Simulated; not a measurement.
# Li3Au, a composed functional: a self-consistent calculation at fixed positions

Program: an electronic-structure code (development build), plane waves with its own PAW datasets. The cell matches entry 1510223 of the Crystallography Open Database, at 1.002 times its volume per atom.

## Input

Lengths are in Å, energies in eV and positions fractional. Keys for the starting density, mixing and convergence are left out.

```yaml
crystal:
  lattice:
    - [0.0, 3.15334595, 3.15334595]
    - [3.15334595, 0.0, 3.15334595]
    - [3.15334595, 3.15334595, 0.0]
  atoms:
    - { symbol: Li, position: [0.25, 0.25, 0.25] }
    - { symbol: Li, position: [0.75, 0.75, 0.75] }
    - { symbol: Li, position: [0.5, 0.5, 0.5] }
    - { symbol: Au, position: [0.0, 0.0, 0.0] }
kpoints:
  mp_grid: { grid: [5, 5, 5], shift: [0.0, 0.0, 0.0] }
magnetization:
  spin_polarized: false
scf:
  occupations: { method: fermi_dirac }
  lower_state_search: "off"
hamiltonian:
  pseudopotentials: { kind: paw }
  xc: { exchange: r2scan, correlation: pbe }
basis:
  ecutwfc: 500
```

## Result

- Free energy: -13778.4210 eV per cell, -3444.6052 eV per atom (its zero depends on the PAW datasets)
- Energy extrapolated to zero smearing: -13778.4036 eV per cell
- Valence electrons: 28
- k-points at the start of the run: 10
- Spin: not polarised

Electrons near each atom are the smooth valence density's integral over a sphere (radii in Å: Li 1.40, Au 1.40). The spheres may overlap, only waves up to 11 Å⁻¹ are summed, and the values aren't ionic charges.

| Atom | Electrons |
|---|---|
| Li 1 | 2.80 |
| Li 2 | 2.80 |
| Li 3 | 2.60 |
| Au 4 | 17.85 |

Long-wave Fourier components of the smooth valence density, as its integral over the cell times exp(-iG·r), in electrons:

| h k l | d, Å | Re | Im |
|---|---|---|---|
| 0 0 1 | 3.641 | 11.6 | 0.00 |
| 0 1 0 | 3.641 | 11.6 | 0.00 |
| 1 0 0 | 3.641 | 11.6 | 0.00 |
| 1 1 1 | 3.641 | 11.6 | 0.00 |
| 0 1 1 | 3.153 | 10.3 | 0.00 |
| 1 0 1 | 3.153 | 10.3 | 0.00 |
| 1 1 0 | 3.153 | 10.3 | 0.00 |
| 1 2 1 | 2.230 | 13.0 | 0.00 |
| 2 1 1 | 2.230 | 13.0 | 0.00 |
| 0 1 -1 | 2.230 | 13.0 | 0.00 |
| 1 0 -1 | 2.230 | 13.0 | 0.00 |
| 1 1 2 | 2.230 | 13.0 | 0.00 |
| 1 -1 0 | 2.230 | 13.0 | 0.00 |
| 0 1 2 | 1.901 | 4.98 | 0.00 |

This state isn't known to be the ground state.
